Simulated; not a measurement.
# H2HoYC, r2SCAN with spin-orbit coupling: a self-consistent calculation at fixed positions

Program: an electronic-structure code (development build), plane waves with its own PAW datasets. The cell is a crystal's, with a point defect. It was generated, and needn't be a real material.

## Input

Lengths are in Å, energies in eV and positions fractional. Keys for the starting density, mixing and convergence are left out.

```yaml
crystal:
  lattice:
    - [1.918652, 3.286165, -0.036992]
    - [-1.820241, 3.229347, 0.038544]
    - [-0.123922, 0.00147, 6.066892]
  atoms:
    - { symbol: H, position: [0.324804, 0.329547, 0.595326] }
    - { symbol: H, position: [0.666748, 0.65683, 0.393198] }
    - { symbol: Ho, position: [0.319105, 0.328598, 0.219301], spin: 4, spin_axis: [-0.02042, 0.00024, 0.99979] }
    - { symbol: "Y", position: [0.64767, 0.682906, 0.763911] }
    - { symbol: C, position: [0.995953, 0.020178, 0.980673] }
kpoints:
  mp_grid: { grid: [6, 6, 3], shift: [0.0, 0.0, 0.0] }
magnetization:
  noncollinear: true
  spin_orbit: true
scf:
  occupations: { method: fermi_dirac }
hamiltonian:
  pseudopotentials: { kind: paw_fr }
  xc: r2scan
basis:
  ecutwfc: 500
```

## Result

- Free energy: -15452.6019 eV per cell, -3090.5204 eV per atom (its zero depends on the PAW datasets)
- Energy extrapolated to zero smearing: -15452.5969 eV per cell
- Valence electrons: 38
- k-points at the start of the run: 108
- Spin: spinor wavefunctions
- Total spin moment of the cell: about (-0.1, 0.0, 4.0) μB

Electrons near each atom are the smooth valence density's integral over a sphere (radii in Å: H 0.66, Ho 1.40, Y 1.40, C 1.06). The spheres may overlap, only waves up to 11 Å⁻¹ are summed, and the values aren't ionic charges. The spin moments are the program's own, under a smooth weight round each atom that overlaps its neighbours', so an atom can show some of a neighbour's spin and they needn't add up to the total.

| Atom | Electrons | Spin moment (x, y, z), μB |
|---|---|---|
| H 1 | 0.68 | 0.00, 0.00, 0.03 |
| H 2 | 0.68 | 0.00, 0.00, 0.05 |
| Ho 3 | 18.74 | -0.08, 0.00, 3.81 |
| Y 4 | 8.87 | 0.00, 0.00, 0.00 |
| C 5 | 3.63 | 0.00, 0.00, -0.01 |

Long-wave Fourier components of the smooth valence density, as its integral over the cell times exp(-iG·r), in electrons:

| h k l | d, Å | Re | Im |
|---|---|---|---|
| 0 0 1 | 6.063 | 6.52 | -8.79 |
| 1 0 0 | 3.284 | -7.51 | -8.24 |
| 1 1 0 | 3.257 | -9.40 | 5.96 |
| 0 1 0 | 3.199 | -7.14 | -7.58 |
| 0 0 2 | 3.032 | -14.8 | -3.53 |
| 1 0 -1 | 2.931 | 16.8 | -4.58 |
| 0 1 1 | 2.872 | -13.4 | 2.34 |
| 1 1 1 | 2.871 | 15.1 | 6.85 |
| 1 1 -1 | 2.867 | -12.5 | -4.12 |
| 1 0 1 | 2.846 | -13.1 | 0.92 |
| 0 1 -1 | 2.789 | 16.1 | -6.29 |
| 1 0 -2 | 2.267 | 12.7 | 4.42 |
| 0 1 2 | 2.240 | 2.35 | 7.07 |
| 1 1 2 | 2.220 | 13.3 | -2.40 |

This state isn't known to be the ground state. An open f shell has many self-consistent states, and a run often ends in a higher one.
